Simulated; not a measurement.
# Hg2La2Cs2Se6, r2SCAN: a self-consistent calculation at fixed positions

Program: an electronic-structure code (development build), plane waves with its own PAW datasets. The cell is strained, with displaced atoms. It was generated, and needn't be a real material.

## Input

Lengths are in Å, energies in eV and positions fractional. Keys for the starting density, mixing and convergence are left out.

```yaml
crystal:
  lattice:
    - [4.39597, 0.063244, -0.000946]
    - [2.084956, -8.061467, -0.085291]
    - [0.002451, -0.123013, -11.450613]
  atoms:
    - { symbol: Hg, position: [0.445488, 0.097922, 0.74695] }
    - { symbol: Hg, position: [0.553125, 0.910477, 0.250188] }
    - { symbol: La, position: [0.998318, 0.001419, 0.996659] }
    - { symbol: La, position: [0.98017, 0.011123, 0.494466] }
    - { symbol: Cs, position: [0.741796, 0.51736, 0.750566] }
    - { symbol: Cs, position: [0.251352, 0.481642, 0.252607] }
    - { symbol: Se, position: [0.363793, 0.255396, 0.944464] }
    - { symbol: Se, position: [0.636152, 0.732827, 0.445356] }
    - { symbol: Se, position: [0.61699, 0.75091, 0.056175] }
    - { symbol: Se, position: [0.374308, 0.255633, 0.550623] }
    - { symbol: Se, position: [0.070142, 0.874342, 0.75367] }
    - { symbol: Se, position: [0.934899, 0.123954, 0.246771] }
kpoints:
  mp_grid: { grid: [4, 3, 2], shift: [0.5, 0.0, 0.0] }
magnetization:
  spin_polarized: false
scf:
  occupations: { method: cold, width: 0.0136 }
  lower_state_search: "off"
hamiltonian:
  pseudopotentials: { kind: paw }
  xc: r2scan
basis:
  ecutwfc: 500
```

## Result

- Free energy: -84443.6032 eV per cell, -7036.9669 eV per atom (its zero depends on the PAW datasets)
- Energy extrapolated to zero smearing: -84443.6032 eV per cell
- Valence electrons: 176
- k-points at the start of the run: 12
- Spin: not polarised

Electrons near each atom are the smooth valence density's integral over a sphere (radii in Å: Hg 1.40, La 1.40, Cs 1.40, Se 1.40). The spheres may overlap, only waves up to 11 Å⁻¹ are summed, and the values aren't ionic charges.

| Atom | Electrons |
|---|---|
| Hg 1 | 18.61 |
| Hg 2 | 18.62 |
| La 3 | 8.13 |
| La 4 | 8.10 |
| Cs 5 | 6.69 |
| Cs 6 | 6.69 |
| Se 7 | 15.06 |
| Se 8 | 15.01 |
| Se 9 | 15.08 |
| Se 10 | 15.09 |
| Se 11 | 15.06 |
| Se 12 | 15.10 |

Long-wave Fourier components of the smooth valence density, as its integral over the cell times exp(-iG·r), in electrons:

| h k l | d, Å | Re | Im |
|---|---|---|---|
| 0 0 1 | 11.449 | -0.02 | -0.58 |
| 0 1 0 | 8.089 | 53.2 | -1.48 |
| 0 1 1 | 6.674 | 19.1 | 0.33 |
| 0 1 -1 | 6.541 | -15.3 | 1.46 |
| 0 0 2 | 5.724 | -15.6 | 1.10 |
| 0 1 2 | 4.720 | -23.7 | -1.29 |
| 0 1 -2 | 4.627 | -23.3 | 0.45 |
| 1 0 0 | 4.272 | -29.5 | -0.19 |
| 1 1 0 | 4.211 | -30.2 | -0.07 |
| 0 2 0 | 4.045 | -18.5 | -2.30 |
| 1 0 -1 | 4.008 | -23.1 | -2.03 |
| 1 0 1 | 3.996 | 24.1 | -1.98 |
| 1 1 1 | 3.960 | -19.0 | -0.79 |
| 1 1 -1 | 3.944 | 19.9 | -1.54 |

This state isn't known to be the ground state.
